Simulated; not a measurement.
# Gd2Ir4, PBE: a self-consistent calculation at fixed positions

Program: an electronic-structure code (development build), plane waves with its own PAW datasets. The cell is strained, with displaced atoms. It was generated, and needn't be a real material.

## Input

Lengths are in Å, energies in eV and positions fractional. Keys for the starting density, mixing and convergence are left out.

```yaml
crystal:
  lattice:
    - [0.239465, 3.80665, 3.769874]
    - [3.837645, 0.184315, 3.825024]
    - [3.79931, 3.823465, 0.22265]
  atoms:
    - { symbol: Gd, position: [0.037282, 0.942694, 0.025089], spin: 7.0 }
    - { symbol: Gd, position: [0.290441, 0.241979, 0.268727], spin: 7.0 }
    - { symbol: Ir, position: [0.636907, 0.575223, 0.643078], spin: 1.0 }
    - { symbol: Ir, position: [0.125854, 0.601414, 0.681722], spin: 1.0 }
    - { symbol: Ir, position: [0.592783, 0.640759, 0.115026], spin: 1.0 }
    - { symbol: Ir, position: [0.632685, 0.129314, 0.637265], spin: 1.0 }
kpoints:
  mp_grid: { grid: [4, 4, 4], shift: [0.5, 0.0, 0.5] }
magnetization:
  spin_polarized: true
scf:
  occupations: { method: cold, width: 0.0347 }
hamiltonian:
  pseudopotentials: { kind: paw }
  xc: pbe
basis:
  ecutwfc: 420
```

## Result

- Free energy: -66408.4524 eV per cell, -11068.0754 eV per atom (its zero depends on the PAW datasets)
- Energy extrapolated to zero smearing: -66408.4524 eV per cell
- Valence electrons: 104
- k-points at the start of the run: 32
- Spin: collinear
- Total spin moment of the cell: about 13.8 μB

Electrons near each atom are the smooth valence density's integral over a sphere (radii in Å: Gd 1.40, Ir 1.40). The spheres may overlap, only waves up to 11 Å⁻¹ are summed, and the values aren't ionic charges. The spin moments are the program's own, from other spheres that don't overlap.

| Atom | Electrons | Spin moment, μB |
|---|---|---|
| Gd 1 | 16.05 | 6.88 |
| Gd 2 | 16.02 | 6.92 |
| Ir 3 | 16.34 | -0.05 |
| Ir 4 | 16.39 | -0.07 |
| Ir 5 | 16.43 | -0.07 |
| Ir 6 | 16.40 | -0.08 |

Long-wave Fourier components of the smooth valence density, as its integral over the cell times exp(-iG·r), in electrons:

| h k l | d, Å | Re | Im |
|---|---|---|---|
| 1 1 1 | 4.524 | -3.37 | -2.82 |
| 0 1 0 | 4.237 | -7.98 | 5.54 |
| 0 0 1 | 4.175 | -0.50 | 7.67 |
| 1 0 0 | 4.151 | -9.06 | 1.21 |
| 1 0 1 | 3.716 | -2.74 | -1.16 |
| 0 1 1 | 3.687 | 1.33 | 3.69 |
| 1 1 0 | 3.676 | 3.40 | 4.23 |
| 1 2 1 | 2.704 | 18.9 | -1.66 |
| 1 1 2 | 2.688 | 16.2 | -14.7 |
| 2 1 1 | 2.670 | 16.1 | -4.63 |
| 0 1 -1 | 2.560 | 14.8 | 14.3 |
| 1 -1 0 | 2.552 | 14.8 | -6.88 |
| 1 0 -1 | 2.513 | 17.8 | -5.26 |
| 1 2 2 | 2.314 | 18.2 | -13.1 |

This state isn't known to be the ground state.
